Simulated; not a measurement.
# Tl7Be, a composed functional: a self-consistent calculation at fixed positions

Program: an electronic-structure code (development build), plane waves with its own PAW datasets. The system is an isolated atom, molecule or cluster in a periodic box.

## Input

Lengths are in Å, energies in eV and positions fractional. Keys for the starting density, mixing and convergence are left out.

```yaml
crystal:
  lattice:
    - [16.164098, 0.0, 0.0]
    - [0.0, 15.833891, 0.0]
    - [0.0, 0.0, 15.73698]
  atoms:
    - { symbol: Tl, position: [0.502080816, 0.498380056, 0.501620608] }
    - { symbol: Tl, position: [0.547722015, 0.583619678, 0.319082223] }
    - { symbol: Tl, position: [0.310650829, 0.516193182, 0.453959549] }
    - { symbol: Tl, position: [0.454491673, 0.417111652, 0.680917777] }
    - { symbol: Tl, position: [0.504926335, 0.682870715, 0.581705251] }
    - { symbol: Be, position: [0.581158738, 0.361496813, 0.571902396] }
    - { symbol: Tl, position: [0.689349171, 0.481203639, 0.541362492] }
    - { symbol: Tl, position: [0.502783661, 0.317129285, 0.420352281] }
kpoints:
  mp_grid: { grid: [1, 1, 1], shift: [0.0, 0.0, 0.0] }
magnetization:
  spin_polarized: true
scf:
  occupations: { method: fermi_dirac, width: 0.0621 }
hamiltonian:
  pseudopotentials: { kind: paw }
  xc: { exchange: pbe, correlation: pbe }
basis:
  ecutwfc: 420
```

## Result

- Free energy: -80194.1407 eV per cell, -10024.2676 eV per atom (its zero depends on the PAW datasets)
- Energy extrapolated to zero smearing: -80194.0600 eV per cell
- Valence electrons: 93
- k-points at the start of the run: 1
- Spin: collinear
- Total spin moment of the cell: about 1.8 μB

Electrons near each atom are the smooth valence density's integral over a sphere (radii in Å: Tl 1.40, Be 1.31). The spheres may overlap, only waves up to 11 Å⁻¹ are summed, and the values aren't ionic charges. The spin moments are the program's own, from other spheres that don't overlap.

| Atom | Electrons | Spin moment, μB |
|---|---|---|
| Tl 1 | 11.34 | 0.01 |
| Tl 2 | 11.14 | 0.03 |
| Tl 3 | 11.15 | 0.04 |
| Tl 4 | 11.18 | 0.05 |
| Tl 5 | 11.15 | 0.03 |
| Be 6 | 1.38 | 0.21 |
| Tl 7 | 11.21 | 0.04 |
| Tl 8 | 11.19 | 0.05 |

Long-wave Fourier components of the smooth valence density, as its integral over the cell times exp(-iG·r), in electrons:

| h k l | d, Å | Re | Im |
|---|---|---|---|
| 1 0 0 | 16.164 | -73.3 | 1.99 |
| 0 1 0 | 15.834 | -71.3 | -1.92 |
| 0 0 1 | 15.737 | -71.5 | 0.85 |
| 1 1 0 | 11.311 | 52.5 | 0.38 |
| 1 -1 0 | 11.311 | 53.5 | -2.69 |
| 1 0 1 | 11.276 | 53.8 | -2.68 |
| 1 0 -1 | 11.276 | 54.4 | -0.82 |
| 0 1 1 | 11.162 | 56.4 | 1.29 |
| 0 1 -1 | 11.162 | 53.2 | 2.17 |
| 1 1 1 | 9.185 | -39.6 | 0.40 |
| 1 1 -1 | 9.185 | -40.1 | -1.07 |
| 1 -1 1 | 9.185 | -35.7 | 2.85 |
| 1 -1 -1 | 9.185 | -38.5 | 2.01 |
| 2 0 0 | 8.082 | 38.8 | -3.16 |

This state isn't known to be the ground state.
